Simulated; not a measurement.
# PbS, PBE: a self-consistent calculation at fixed positions

Program: an electronic-structure code (development build), plane waves with its own PAW datasets. The cell is a known structure type with other elements put in, then strained and with its atoms displaced. It was generated, and needn't be a real material.

## Input

Lengths are in Å, energies in eV and positions fractional. Keys for the starting density, mixing and convergence are left out.

```yaml
crystal:
  lattice:
    - [0.013492, 2.822967, 2.880574]
    - [2.895043, 0.003764, 2.890302]
    - [2.920807, 2.858459, -0.022]
  atoms:
    - { symbol: Pb, position: [0.039434, 0.943633, 0.999798] }
    - { symbol: S, position: [0.487179, 0.47357, 0.503986] }
kpoints:
  mp_grid: { grid: [5, 5, 5], shift: [0.5, 0.5, 0.5] }
magnetization:
  spin_polarized: false
scf:
  occupations: { method: fermi_dirac }
  lower_state_search: "off"
hamiltonian:
  pseudopotentials: { kind: paw }
  xc: pbe
basis:
  ecutwfc: 420
```

## Result

- Free energy: -12809.3623 eV per cell, -6404.6811 eV per atom (its zero depends on the PAW datasets)
- Energy extrapolated to zero smearing: -12809.3613 eV per cell
- Valence electrons: 20
- k-points at the start of the run: 63
- Spin: not polarised

Electrons near each atom are the smooth valence density's integral over a sphere (radii in Å: Pb 1.40, S 1.32). The spheres may overlap, only waves up to 11 Å⁻¹ are summed, and the values aren't ionic charges.

| Atom | Electrons |
|---|---|
| Pb 1 | 11.95 |
| S 2 | 5.33 |

Long-wave Fourier components of the smooth valence density, as its integral over the cell times exp(-iG·r), in electrons:

| h k l | d, Å | Re | Im |
|---|---|---|---|
| 0 0 1 | 3.356 | 5.13 | 0.09 |
| 1 1 1 | 3.322 | 5.12 | 0.20 |
| 0 1 0 | 3.316 | 4.64 | 2.32 |
| 1 0 0 | 3.301 | 4.86 | -2.24 |
| 0 1 1 | 2.901 | 9.27 | 2.85 |
| 1 1 0 | 2.896 | 9.59 | 1.39 |
| 1 0 1 | 2.838 | 9.24 | -1.55 |
| 1 0 -1 | 2.054 | 5.24 | -1.00 |
| 1 2 1 | 2.045 | 4.80 | 2.31 |
| 1 1 2 | 2.043 | 5.26 | 0.66 |
| 0 1 -1 | 2.038 | 4.99 | 1.68 |
| 2 1 1 | 2.016 | 5.07 | -0.35 |
| 1 -1 0 | 2.015 | 4.38 | -2.51 |
| 0 1 2 | 1.756 | 2.80 | 1.11 |

This state isn't known to be the ground state.
